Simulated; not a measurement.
# Rb2Pt3S4, PBE: a self-consistent calculation at fixed positions

Program: an electronic-structure code (development build), plane waves with its own PAW datasets. The cell is strained, with displaced atoms. It was generated, and needn't be a real material.

## Input

Lengths are in Å, energies in eV and positions fractional. Keys for the starting density, mixing and convergence are left out.

```yaml
crystal:
  lattice:
    - [-3.178627, 5.421954, -0.01588]
    - [3.215575, 0.002297, 6.530656]
    - [3.3689, 5.534116, -0.071793]
  atoms:
    - { symbol: Rb, position: [0.34942, 0.712907, 0.675015] }
    - { symbol: Rb, position: [0.630041, 0.3451, 0.339495] }
    - { symbol: Pt, position: [0.994147, 0.003277, 0.992372] }
    - { symbol: S, position: [0.26674, 0.239587, 0.041983] }
    - { symbol: S, position: [0.903333, 0.186026, 0.724895] }
    - { symbol: S, position: [0.710735, 0.775022, 0.926551] }
    - { symbol: S, position: [0.02693, 0.746239, 0.322062] }
    - { symbol: Pt, position: [0.998523, 0.003552, 0.512365] }
    - { symbol: Pt, position: [0.506039, 0.013164, 0.989444] }
kpoints:
  mp_grid: { grid: [4, 3, 4], shift: [0.5, 0.5, 0.0] }
magnetization:
  spin_polarized: false
scf:
  occupations: { method: fermi_dirac }
  lower_state_search: "off"
hamiltonian:
  pseudopotentials: { kind: paw }
  xc: pbe
basis:
  ecutwfc: 420
```

## Result

- Free energy: -47717.1054 eV per cell, -5301.9006 eV per atom (its zero depends on the PAW datasets)
- Energy extrapolated to zero smearing: -47717.1049 eV per cell
- Valence electrons: 96
- k-points at the start of the run: 24
- Spin: not polarised

Electrons near each atom are the smooth valence density's integral over a sphere (radii in Å: Rb 1.40, Pt 1.40, S 1.32). The spheres may overlap, only waves up to 11 Å⁻¹ are summed, and the values aren't ionic charges.

| Atom | Electrons |
|---|---|
| Rb 1 | 7.45 |
| Rb 2 | 7.44 |
| Pt 3 | 17.09 |
| S 4 | 5.38 |
| S 5 | 6.15 |
| S 6 | 5.52 |
| S 7 | 5.29 |
| Pt 8 | 17.30 |
| Pt 9 | 17.26 |

Long-wave Fourier components of the smooth valence density, as its integral over the cell times exp(-iG·r), in electrons:

| h k l | d, Å | Re | Im |
|---|---|---|---|
| 0 1 0 | 6.557 | 45.3 | -0.53 |
| 1 0 1 | 5.475 | -12.7 | 0.81 |
| 0 0 1 | 5.275 | 14.3 | 4.41 |
| 0 1 1 | 5.187 | 13.2 | 3.80 |
| 1 0 0 | 5.111 | 13.3 | 2.38 |
| 1 -1 0 | 5.087 | 16.0 | 0.14 |
| 1 -1 1 | 4.236 | -20.6 | 1.67 |
| 1 1 1 | 4.170 | -18.3 | 3.90 |
| 0 1 -1 | 3.509 | 18.7 | -7.49 |
| 1 1 0 | 3.441 | 18.2 | 1.74 |
| 0 2 1 | 3.432 | 18.3 | -2.29 |
| 1 -2 0 | 3.420 | 17.0 | 5.82 |
| 0 2 0 | 3.279 | 18.2 | -2.55 |
| 1 -1 -1 | 3.272 | 8.90 | 2.78 |

This state isn't known to be the ground state.
